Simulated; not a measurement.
# TiP, PBE: a self-consistent calculation at fixed positions

Program: an electronic-structure code (development build), plane waves with its own PAW datasets. The cell is a known structure type with other elements put in, at an estimated volume. It was generated, and needn't be a real material.

## Input

Lengths are in Å, energies in eV and positions fractional. Keys for the starting density, mixing and convergence are left out.

```yaml
crystal:
  lattice:
    - [0.0, 2.575486, 2.575486]
    - [2.575486, 0.0, 2.575486]
    - [2.575486, 2.575486, 0.0]
  atoms:
    - { symbol: Ti, position: [0.0, 0.0, 0.0] }
    - { symbol: P, position: [0.5, 0.5, 0.5] }
kpoints:
  mp_grid: { grid: [6, 6, 6], shift: [0.0, 0.0, 0.0] }
magnetization:
  spin_polarized: false
scf:
  occupations: { method: fermi_dirac }
  lower_state_search: "off"
hamiltonian:
  pseudopotentials: { kind: paw }
  xc: pbe
basis:
  ecutwfc: 420
```

## Result

- Free energy: -3257.5000 eV per cell, -1628.7500 eV per atom (its zero depends on the PAW datasets)
- Energy extrapolated to zero smearing: -3257.4750 eV per cell
- Valence electrons: 17
- k-points at the start of the run: 16
- Spin: not polarised

Electrons near each atom are the smooth valence density's integral over a sphere (radii in Å: Ti 1.40, P 1.39). The spheres may overlap, only waves up to 11 Å⁻¹ are summed, and the values aren't ionic charges.

| Atom | Electrons |
|---|---|
| Ti 1 | 10.86 |
| P 2 | 4.69 |

Long-wave Fourier components of the smooth valence density, as the integral over the cell of the density times exp(-iG·r), in electrons:

| h k l | d, Å | Re | Im |
|---|---|---|---|
| 0 0 1 | 2.974 | 5.43 | 0.00 |
| 0 1 0 | 2.974 | 5.43 | 0.00 |
| 1 0 0 | 2.974 | 5.43 | 0.00 |
| 1 1 1 | 2.974 | 5.43 | 0.00 |
| 0 1 1 | 2.575 | 7.51 | 0.00 |
| 1 0 1 | 2.575 | 7.51 | 0.00 |
| 1 1 0 | 2.575 | 7.51 | 0.00 |
| 0 1 -1 | 1.821 | 4.32 | 0.00 |
| 1 0 -1 | 1.821 | 4.32 | 0.00 |
| 1 1 2 | 1.821 | 4.32 | 0.00 |
| 1 2 1 | 1.821 | 4.32 | 0.00 |
| 1 -1 0 | 1.821 | 4.32 | 0.00 |
| 2 1 1 | 1.821 | 4.32 | 0.00 |
| 0 1 2 | 1.553 | 3.43 | 0.00 |

This state isn't known to be the ground state.
